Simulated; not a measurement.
# WH, a composed functional: a self-consistent calculation at fixed positions

Program: an electronic-structure code (development build), plane waves with its own PAW datasets. The cell is a known structure type with other elements put in, at an estimated volume. It was generated, and needn't be a real material.

## Input

Lengths are in Å, energies in eV and positions fractional. Keys for the starting density, mixing and convergence are left out.

```yaml
crystal:
  lattice:
    - [0.0, 2.27109983, 2.27109983]
    - [2.27109983, 0.0, 2.27109983]
    - [2.27109983, 2.27109983, 0.0]
  atoms:
    - { symbol: W, position: [0.0, 0.0, 0.0] }
    - { symbol: H, position: [0.5, 0.5, 0.5] }
kpoints:
  mp_grid: { grid: [7, 7, 7], shift: [0.0, 0.0, 0.0] }
magnetization:
  spin_polarized: false
scf:
  occupations: { method: fermi_dirac }
  lower_state_search: "off"
hamiltonian:
  pseudopotentials: { kind: paw }
  xc: { exchange: r2scan, correlation: pbe }
basis:
  ecutwfc: 500
```

## Result

- Free energy: -10409.4420 eV per cell, -5204.7210 eV per atom (its zero depends on the PAW datasets)
- Energy extrapolated to zero smearing: -10409.4190 eV per cell
- Valence electrons: 15
- k-points at the start of the run: 20
- Spin: not polarised

Electrons near each atom are the smooth valence density's integral over a sphere (radii in Å: W 1.40, H 0.66). The spheres may overlap, only waves up to 11 Å⁻¹ are summed, and the values aren't ionic charges.

| Atom | Electrons |
|---|---|
| W 1 | 12.00 |
| H 2 | 0.60 |

Long-wave Fourier components of the smooth valence density, as the integral over the cell of the density times exp(-iG·r), in electrons:

| h k l | d, Å | Re | Im |
|---|---|---|---|
| 0 0 1 | 2.622 | 5.56 | 0.00 |
| 0 1 0 | 2.622 | 5.56 | 0.00 |
| 1 0 0 | 2.622 | 5.56 | 0.00 |
| 1 1 1 | 2.622 | 5.56 | 0.00 |
| 0 1 1 | 2.271 | 5.29 | 0.00 |
| 1 0 1 | 2.271 | 5.29 | 0.00 |
| 1 1 0 | 2.271 | 5.29 | 0.00 |
| 0 1 -1 | 1.606 | 2.62 | 0.00 |
| 1 0 -1 | 1.606 | 2.62 | 0.00 |
| 1 1 2 | 1.606 | 2.62 | 0.00 |
| 1 2 1 | 1.606 | 2.62 | 0.00 |
| 1 -1 0 | 1.606 | 2.62 | 0.00 |
| 2 1 1 | 1.606 | 2.62 | 0.00 |
| 0 1 2 | 1.369 | 1.13 | 0.00 |

This state isn't known to be the ground state.
